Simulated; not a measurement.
# O3PbTi, PBE: a self-consistent calculation at fixed positions

Program: an electronic-structure code (development build), plane waves with its own PAW datasets. The cell is strained, with displaced atoms. It was generated, and needn't be a real material.

## Input

Lengths are in Å, energies in eV and positions fractional. Keys for the starting density, mixing and convergence are left out.

```yaml
crystal:
  lattice:
    - [3.86565193, 0.12512589, -0.05251334]
    - [0.12512589, 3.82825515, -0.02876671]
    - [-0.05561929, -0.03046815, 4.04099109]
  atoms:
    - { symbol: O, position: [0.49554382, 0.99660993, 0.64116946] }
    - { symbol: O, position: [0.99394026, 0.51093061, 0.60347402] }
    - { symbol: O, position: [0.516349, 0.49363333, 0.13915398] }
    - { symbol: Pb, position: [0.00575159, 0.97947329, 0.02802739] }
    - { symbol: Ti, position: [0.49462573, 0.51286388, 0.54396899] }
kpoints:
  mp_grid: { grid: [5, 5, 5], shift: [0.0, 0.0, 0.5] }
magnetization:
  spin_polarized: false
scf:
  occupations: { method: fermi_dirac }
  lower_state_search: "off"
hamiltonian:
  pseudopotentials: { kind: paw }
  xc: pbe
basis:
  ecutwfc: 420
```

## Result

- Free energy: -16111.8130 eV per cell, -3222.3626 eV per atom (its zero depends on the PAW datasets)
- Energy extrapolated to zero smearing: -16111.8130 eV per cell
- Valence electrons: 44
- k-points at the start of the run: 63
- Spin: not polarised

Electrons near each atom are the smooth valence density's integral over a sphere (radii in Å: O 0.95, Pb 1.40, Ti 1.40). The spheres may overlap, only waves up to 11 Å⁻¹ are summed, and the values aren't ionic charges.

| Atom | Electrons |
|---|---|
| O 1 | 5.75 |
| O 2 | 5.74 |
| O 3 | 5.82 |
| Pb 4 | 11.88 |
| Ti 5 | 12.73 |

Long-wave Fourier components of the smooth valence density, as the integral over the cell of the density times exp(-iG·r), in electrons:

| h k l | d, Å | Re | Im |
|---|---|---|---|
| 0 0 1 | 4.040 | -3.16 | 3.86 |
| 1 0 0 | 3.858 | -4.33 | -0.05 |
| 0 1 0 | 3.822 | -4.39 | 2.11 |
| 1 0 -1 | 2.828 | 9.69 | 0.74 |
| 1 1 0 | 2.808 | 9.40 | -0.05 |
| 0 1 -1 | 2.796 | 11.6 | -1.04 |
| 0 1 1 | 2.757 | 10.7 | 0.89 |
| 1 0 1 | 2.754 | 10.1 | -0.33 |
| 1 -1 0 | 2.632 | 8.67 | -1.35 |
| 1 1 -1 | 2.338 | 7.41 | 8.01 |
| 1 1 1 | 2.274 | 7.25 | -6.51 |
| 1 -1 -1 | 2.214 | 7.31 | 5.44 |
| 1 -1 1 | 2.196 | 6.30 | -8.22 |
| 0 0 2 | 2.020 | 7.81 | -13.1 |

This state isn't known to be the ground state.
